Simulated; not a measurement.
# CaF, PBE: a self-consistent calculation at fixed positions

Program: an electronic-structure code (development build), plane waves with its own PAW datasets. The cell is a known structure type with other elements put in, at an estimated volume. It was generated, and needn't be a real material.

## Input

Lengths are in Å, energies in eV and positions fractional. Keys for the starting density, mixing and convergence are left out.

```yaml
crystal:
  lattice:
    - [0.0, 2.392863, 2.392863]
    - [2.392863, 0.0, 2.392863]
    - [2.392863, 2.392863, 0.0]
  atoms:
    - { symbol: Ca, position: [0.5, 0.5, 0.5] }
    - { symbol: F, position: [0.0, 0.0, 0.0] }
kpoints:
  mp_grid: { grid: [6, 6, 6], shift: [0.0, 0.0, 0.0] }
magnetization:
  spin_polarized: false
scf:
  occupations: { method: fermi_dirac, width: 0.0628 }
  lower_state_search: "off"
hamiltonian:
  pseudopotentials: { kind: paw }
  xc: pbe
basis:
  ecutwfc: 420
```

## Result

- Free energy: -2626.6337 eV per cell, -1313.3169 eV per atom (its zero depends on the PAW datasets)
- Energy extrapolated to zero smearing: -2626.6242 eV per cell
- Valence electrons: 17
- k-points at the start of the run: 16
- Spin: not polarised

Electrons near each atom are the smooth valence density's integral over a sphere (radii in Å: Ca 1.40, F 0.96). The spheres may overlap, only waves up to 11 Å⁻¹ are summed, and the values aren't ionic charges.

| Atom | Electrons |
|---|---|
| Ca 1 | 8.78 |
| F 2 | 6.73 |

Long-wave Fourier components of the smooth valence density, as its integral over the cell times exp(-iG·r), in electrons:

| h k l | d, Å | Re | Im |
|---|---|---|---|
| 0 0 1 | 2.763 | -0.10 | 0.00 |
| 0 1 0 | 2.763 | -0.10 | 0.00 |
| 1 0 0 | 2.763 | -0.10 | 0.00 |
| 1 1 1 | 2.763 | -0.10 | 0.00 |
| 0 1 1 | 2.393 | 9.26 | 0.00 |
| 1 0 1 | 2.393 | 9.26 | 0.00 |
| 1 1 0 | 2.393 | 9.26 | 0.00 |
| 0 1 -1 | 1.692 | 5.88 | 0.00 |
| 1 0 -1 | 1.692 | 5.88 | 0.00 |
| 1 1 2 | 1.692 | 5.88 | 0.00 |
| 1 2 1 | 1.692 | 5.88 | 0.00 |
| 1 -1 0 | 1.692 | 5.88 | 0.00 |
| 2 1 1 | 1.692 | 5.88 | 0.00 |
| 0 1 2 | 1.443 | 0.70 | 0.00 |

This state isn't known to be the ground state.
